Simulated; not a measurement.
# Sr2Cu2, a composed functional: a self-consistent calculation at fixed positions

Program: an electronic-structure code (development build), plane waves with its own PAW datasets. The cell is disordered. It was generated, and needn't be a real material.

## Input

Lengths are in Å, energies in eV and positions fractional. Keys for the starting density, mixing and convergence are left out.

```yaml
crystal:
  lattice:
    - [5.790799, -0.102938, -0.201977]
    - [-0.319391, 4.467236, -0.477144]
    - [-0.655989, -0.495968, 3.917704]
  atoms:
    - { symbol: Sr, position: [0.747876, 0.600995, 0.528665] }
    - { symbol: Sr, position: [0.423864, 0.119305, 0.82432] }
    - { symbol: Cu, position: [0.966233, 0.031573, 0.194315] }
    - { symbol: Cu, position: [0.193924, 0.570764, 0.251733] }
kpoints:
  mp_grid: { grid: [3, 4, 5], shift: [0.5, 0.5, 0.5] }
magnetization:
  spin_polarized: false
scf:
  occupations: { method: gaussian, width: 0.0582 }
  lower_state_search: "off"
hamiltonian:
  pseudopotentials: { kind: paw }
  xc: { exchange: r2scan, correlation: pbesol }
basis:
  ecutwfc: 500
```

## Result

- Free energy: -20394.0364 eV per cell, -5098.5091 eV per atom (its zero depends on the PAW datasets)
- Energy extrapolated to zero smearing: -20394.0343 eV per cell
- Valence electrons: 58
- k-points at the start of the run: 30
- Spin: not polarised

Electrons near each atom are the smooth valence density's integral over a sphere (radii in Å: Sr 1.40, Cu 1.40). The spheres may overlap, only waves up to 11 Å⁻¹ are summed, and the values aren't ionic charges.

| Atom | Electrons |
|---|---|
| Sr 1 | 8.15 |
| Sr 2 | 8.10 |
| Cu 3 | 18.44 |
| Cu 4 | 18.42 |

Long-wave Fourier components of the smooth valence density, as the integral over the cell of the density times exp(-iG·r), in electrons:

| h k l | d, Å | Re | Im |
|---|---|---|---|
| 1 0 0 | 5.633 | 16.4 | -8.68 |
| 0 1 0 | 4.360 | 0.84 | 3.37 |
| 0 0 1 | 3.814 | 2.19 | -24.9 |
| 1 -1 0 | 3.693 | 4.72 | 7.66 |
| 1 0 -1 | 3.540 | 13.4 | 18.8 |
| 0 1 -1 | 3.282 | 4.72 | -7.86 |
| 1 1 0 | 3.246 | 8.73 | 12.6 |
| 1 1 -1 | 2.953 | -8.66 | 23.4 |
| 1 0 1 | 2.878 | -6.46 | -25.4 |
| 2 0 0 | 2.817 | 0.16 | 0.28 |
| 1 -1 1 | 2.731 | 20.3 | 0.42 |
| 0 1 1 | 2.583 | 14.3 | -2.70 |
| 1 -1 -1 | 2.581 | -16.7 | 5.83 |
| 2 0 -1 | 2.549 | 15.1 | 3.43 |

This state isn't known to be the ground state.
